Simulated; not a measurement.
# TiSe2Li, PBE: a self-consistent calculation at fixed positions

Program: an electronic-structure code (development build), plane waves with its own PAW datasets. The cell is a known structure type with other elements put in, then strained and with its atoms displaced. It was generated, and needn't be a real material.

## Input

Lengths are in Å, energies in eV and positions fractional. Keys for the starting density, mixing and convergence are left out.

```yaml
crystal:
  lattice:
    - [3.547962, 0.004837, 0.000692]
    - [-1.769792, 3.054639, 0.003645]
    - [0.001157, 0.007707, 5.946694]
  atoms:
    - { symbol: Ti, position: [0.06526, 0.016115, 0.980145] }
    - { symbol: Se, position: [0.355283, 0.717748, 0.246143] }
    - { symbol: Se, position: [0.666958, 0.316498, 0.721815] }
    - { symbol: Li, position: [0.893382, 0.977807, 0.524263] }
kpoints:
  mp_grid: { grid: [6, 6, 3], shift: [0.5, 0.0, 0.5] }
magnetization:
  spin_polarized: false
scf:
  occupations: { method: fermi_dirac }
  lower_state_search: "off"
hamiltonian:
  pseudopotentials: { kind: paw }
  xc: pbe
basis:
  ecutwfc: 420
```

## Result

- Free energy: -13646.4863 eV per cell, -3411.6216 eV per atom (its zero depends on the PAW datasets)
- Energy extrapolated to zero smearing: -13646.4484 eV per cell
- Valence electrons: 47
- k-points at the start of the run: 54
- Spin: not polarised

Electrons near each atom are the smooth valence density's integral over a sphere (radii in Å: Ti 1.40, Se 1.40, Li 1.40). The spheres may overlap, only waves up to 11 Å⁻¹ are summed, and the values aren't ionic charges.

| Atom | Electrons |
|---|---|
| Ti 1 | 11.08 |
| Se 2 | 15.22 |
| Se 3 | 15.35 |
| Li 4 | 3.53 |

Long-wave Fourier components of the smooth valence density, as the integral over the cell of the density times exp(-iG·r), in electrons:

| h k l | d, Å | Re | Im |
|---|---|---|---|
| 0 0 1 | 5.947 | 5.53 | 1.44 |
| 1 0 0 | 3.072 | -4.05 | -0.90 |
| 1 -1 0 | 3.065 | -5.04 | -1.83 |
| 0 1 0 | 3.057 | 2.55 | 0.23 |
| 0 0 2 | 2.973 | -12.3 | -3.12 |
| 1 0 1 | 2.731 | -11.2 | -3.33 |
| 1 0 -1 | 2.728 | 22.1 | -7.83 |
| 1 -1 -1 | 2.725 | -10.3 | -3.05 |
| 1 -1 1 | 2.723 | 21.7 | 0.41 |
| 0 1 1 | 2.722 | 24.8 | 0.05 |
| 0 1 -1 | 2.716 | -13.6 | 1.88 |
| 1 0 2 | 2.138 | 17.7 | 1.14 |
| 1 -1 -2 | 2.135 | 17.4 | -3.62 |
| 1 0 -2 | 2.135 | 11.7 | -3.74 |

This state isn't known to be the ground state.
